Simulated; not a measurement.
# NiGeNb, r2SCAN: a self-consistent calculation at fixed positions

Program: an electronic-structure code (development build), plane waves with its own PAW datasets. The cell is a known structure type with other elements put in, at an estimated volume. It was generated, and needn't be a real material.

## Input

Lengths are in Å, energies in eV and positions fractional. Keys for the starting density, mixing and convergence are left out.

```yaml
crystal:
  lattice:
    - [0.0, 2.808655, 2.808655]
    - [2.808655, 0.0, 2.808655]
    - [2.808655, 2.808655, 0.0]
  atoms:
    - { symbol: Ni, position: [0.5, 0.5, 0.5] }
    - { symbol: Ge, position: [0.25, 0.25, 0.25] }
    - { symbol: Nb, position: [0.0, 0.0, 0.0] }
kpoints:
  mp_grid: { grid: [6, 6, 6], shift: [0.0, 0.0, 0.0] }
magnetization:
  spin_polarized: false
scf:
  occupations: { method: fermi_dirac }
  lower_state_search: "off"
hamiltonian:
  pseudopotentials: { kind: paw }
  xc: r2scan
basis:
  ecutwfc: 500
```

## Result

- Free energy: -14711.3348 eV per cell, -4903.7783 eV per atom (its zero depends on the PAW datasets)
- Energy extrapolated to zero smearing: -14711.2719 eV per cell
- Valence electrons: 45
- k-points at the start of the run: 16
- Spin: not polarised

Electrons near each atom are the smooth valence density's integral over a sphere (radii in Å: Ni 1.38, Ge 1.40, Nb 1.40). The spheres may overlap, only waves up to 11 Å⁻¹ are summed, and the values aren't ionic charges.

| Atom | Electrons |
|---|---|
| Ni 1 | 17.97 |
| Ge 2 | 13.91 |
| Nb 3 | 11.63 |

Long-wave Fourier components of the smooth valence density, as the integral over the cell of the density times exp(-iG·r), in electrons:

| h k l | d, Å | Re | Im |
|---|---|---|---|
| 0 0 1 | 3.243 | -6.81 | -10.1 |
| 0 1 0 | 3.243 | -6.81 | -10.1 |
| 1 0 0 | 3.243 | -6.81 | -10.1 |
| 1 1 1 | 3.243 | -6.81 | 10.1 |
| 0 1 1 | 2.809 | 10.1 | 0.00 |
| 1 0 1 | 2.809 | 10.1 | 0.00 |
| 1 1 0 | 2.809 | 10.1 | 0.00 |
| 0 1 -1 | 1.986 | 21.3 | 0.00 |
| 1 0 -1 | 1.986 | 21.3 | 0.00 |
| 1 1 2 | 1.986 | 21.3 | 0.00 |
| 1 2 1 | 1.986 | 21.3 | 0.00 |
| 1 -1 0 | 1.986 | 21.3 | 0.00 |
| 2 1 1 | 1.986 | 21.3 | 0.00 |
| 0 1 2 | 1.694 | -6.39 | 6.23 |

This state isn't known to be the ground state. Spin polarisation was switched off, and a magnetic state may lie much lower.
